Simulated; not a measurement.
# Cs2Sn2As2, PBE: a self-consistent calculation at fixed positions

Program: an electronic-structure code (development build), plane waves with its own PAW datasets. The cell is a known structure type with other elements put in, then strained and with its atoms displaced. It was generated, and needn't be a real material.

## Input

Lengths are in Å, energies in eV and positions fractional. Keys for the starting density, mixing and convergence are left out.

```yaml
crystal:
  lattice:
    - [4.334685, 0.006118, -0.040982]
    - [-2.162044, 3.769352, 0.016477]
    - [-0.128042, -0.014483, 13.251303]
  atoms:
    - { symbol: Cs, position: [0.295899, 0.633477, 0.990273] }
    - { symbol: Cs, position: [0.683689, 0.274534, 0.51144] }
    - { symbol: Sn, position: [0.005045, 0.049038, 0.279809] }
    - { symbol: Sn, position: [0.026206, 0.047825, 0.776824] }
    - { symbol: As, position: [0.371164, 0.679077, 0.686083] }
    - { symbol: As, position: [0.678979, 0.334831, 0.167713] }
kpoints:
  mp_grid: { grid: [5, 5, 2], shift: [0.0, 0.0, 0.0] }
magnetization:
  spin_polarized: false
scf:
  occupations: { method: fermi_dirac }
  lower_state_search: "off"
hamiltonian:
  pseudopotentials: { kind: paw }
  xc: pbe
basis:
  ecutwfc: 420
```

## Result

- Free energy: -33103.9646 eV per cell, -5517.3274 eV per atom (its zero depends on the PAW datasets)
- Energy extrapolated to zero smearing: -33103.9604 eV per cell
- Valence electrons: 76
- k-points at the start of the run: 26
- Spin: not polarised

Electrons near each atom are the smooth valence density's integral over a sphere (radii in Å: Cs 1.40, Sn 1.40, As 1.40). The spheres may overlap, only waves up to 11 Å⁻¹ are summed, and the values aren't ionic charges.

| Atom | Electrons |
|---|---|
| Cs 1 | 6.71 |
| Cs 2 | 6.71 |
| Sn 3 | 12.11 |
| Sn 4 | 12.21 |
| As 5 | 14.04 |
| As 6 | 13.92 |

Long-wave Fourier components of the smooth valence density, as its integral over the cell times exp(-iG·r), in electrons:

| h k l | d, Å | Re | Im |
|---|---|---|---|
| 0 0 1 | 13.249 | 1.29 | 1.88 |
| 0 0 2 | 6.625 | -25.8 | -13.3 |
| 0 0 3 | 4.417 | -0.28 | -2.37 |
| 0 1 0 | 3.772 | 4.10 | -6.31 |
| 1 0 0 | 3.763 | 3.30 | -0.10 |
| 1 -1 0 | 3.754 | 2.47 | 6.44 |
| 1 0 -1 | 3.636 | -16.7 | 3.51 |
| 0 1 -1 | 3.630 | 14.7 | -1.95 |
| 1 -1 -1 | 3.626 | 16.4 | -5.00 |
| 0 1 1 | 3.626 | -21.0 | -1.24 |
| 1 0 1 | 3.603 | 18.5 | -2.85 |
| 1 -1 1 | 3.597 | -17.0 | -1.62 |
| 0 0 4 | 3.312 | 14.4 | 8.30 |
| 1 0 -2 | 3.297 | -15.5 | -13.7 |

This state isn't known to be the ground state.
